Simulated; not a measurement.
# Ru2Br8, RPBE: a self-consistent calculation at fixed positions

Program: an electronic-structure code (development build), plane waves with its own PAW datasets. The cell is a known structure type with other elements put in, then strained and with its atoms displaced. It was generated, and needn't be a real material.

## Input

Lengths are in Å, energies in eV and positions fractional. Keys for the starting density, mixing and convergence are left out.

```yaml
crystal:
  lattice:
    - [-4.445279, 4.241814, 4.184253]
    - [4.15959, -4.071207, 3.669554]
    - [4.516766, 4.142695, -3.99181]
  atoms:
    - { symbol: Ru, position: [0.001967, 0.023998, 0.018248] }
    - { symbol: Ru, position: [0.74119, 0.23214, 0.49108] }
    - { symbol: Br, position: [0.233244, 0.92404, 0.268515] }
    - { symbol: Br, position: [0.659468, 0.885394, 0.240595] }
    - { symbol: Br, position: [0.627306, 0.915646, 0.742747] }
    - { symbol: Br, position: [0.666549, 0.48691, 0.773079] }
    - { symbol: Br, position: [0.544122, 0.315407, 0.22258] }
    - { symbol: Br, position: [0.054273, 0.79559, 0.719418] }
    - { symbol: Br, position: [0.093602, 0.30002, 0.748849] }
    - { symbol: Br, position: [0.056211, 0.357087, 0.260676] }
kpoints:
  mp_grid: { grid: [3, 3, 3], shift: [0.0, 0.0, 0.5] }
magnetization:
  spin_polarized: false
scf:
  occupations: { method: fermi_dirac }
  lower_state_search: "off"
hamiltonian:
  pseudopotentials: { kind: paw }
  xc: rpbe
basis:
  ecutwfc: 420
```

## Result

- Free energy: -34086.0523 eV per cell, -3408.6052 eV per atom (its zero depends on the PAW datasets)
- Energy extrapolated to zero smearing: -34085.8247 eV per cell
- Valence electrons: 88
- k-points at the start of the run: 14
- Spin: not polarised

Electrons near each atom are the smooth valence density's integral over a sphere (radii in Å: Ru 1.40, Br 1.40). The spheres may overlap, only waves up to 11 Å⁻¹ are summed, and the values aren't ionic charges.

| Atom | Electrons |
|---|---|
| Ru 1 | 14.95 |
| Ru 2 | 15.03 |
| Br 3 | 6.03 |
| Br 4 | 6.13 |
| Br 5 | 6.03 |
| Br 6 | 5.96 |
| Br 7 | 6.09 |
| Br 8 | 5.98 |
| Br 9 | 6.06 |
| Br 10 | 6.12 |

Long-wave Fourier components of the smooth valence density, as its integral over the cell times exp(-iG·r), in electrons:

| h k l | d, Å | Re | Im |
|---|---|---|---|
| 0 0 1 | 6.079 | -0.36 | -2.31 |
| 1 0 -1 | 6.034 | 16.0 | -15.8 |
| 1 -1 0 | 5.963 | -0.04 | 2.92 |
| 1 0 0 | 5.856 | 13.6 | 16.1 |
| 0 1 0 | 5.605 | 17.4 | -16.2 |
| 0 1 -1 | 5.595 | 16.3 | 15.4 |
| 1 -1 -1 | 4.329 | 24.5 | -2.16 |
| 1 -1 1 | 4.189 | 24.3 | 3.47 |
| 1 1 -1 | 3.916 | 0.07 | -2.01 |
| 2 -1 -1 | 3.553 | 4.52 | 7.23 |
| 1 0 -2 | 3.538 | 10.3 | 11.2 |
| 2 -1 0 | 3.477 | 6.07 | -3.86 |
| 1 0 1 | 3.430 | 6.84 | -7.04 |
| 0 1 1 | 3.413 | 3.87 | 3.80 |

This state isn't known to be the ground state.
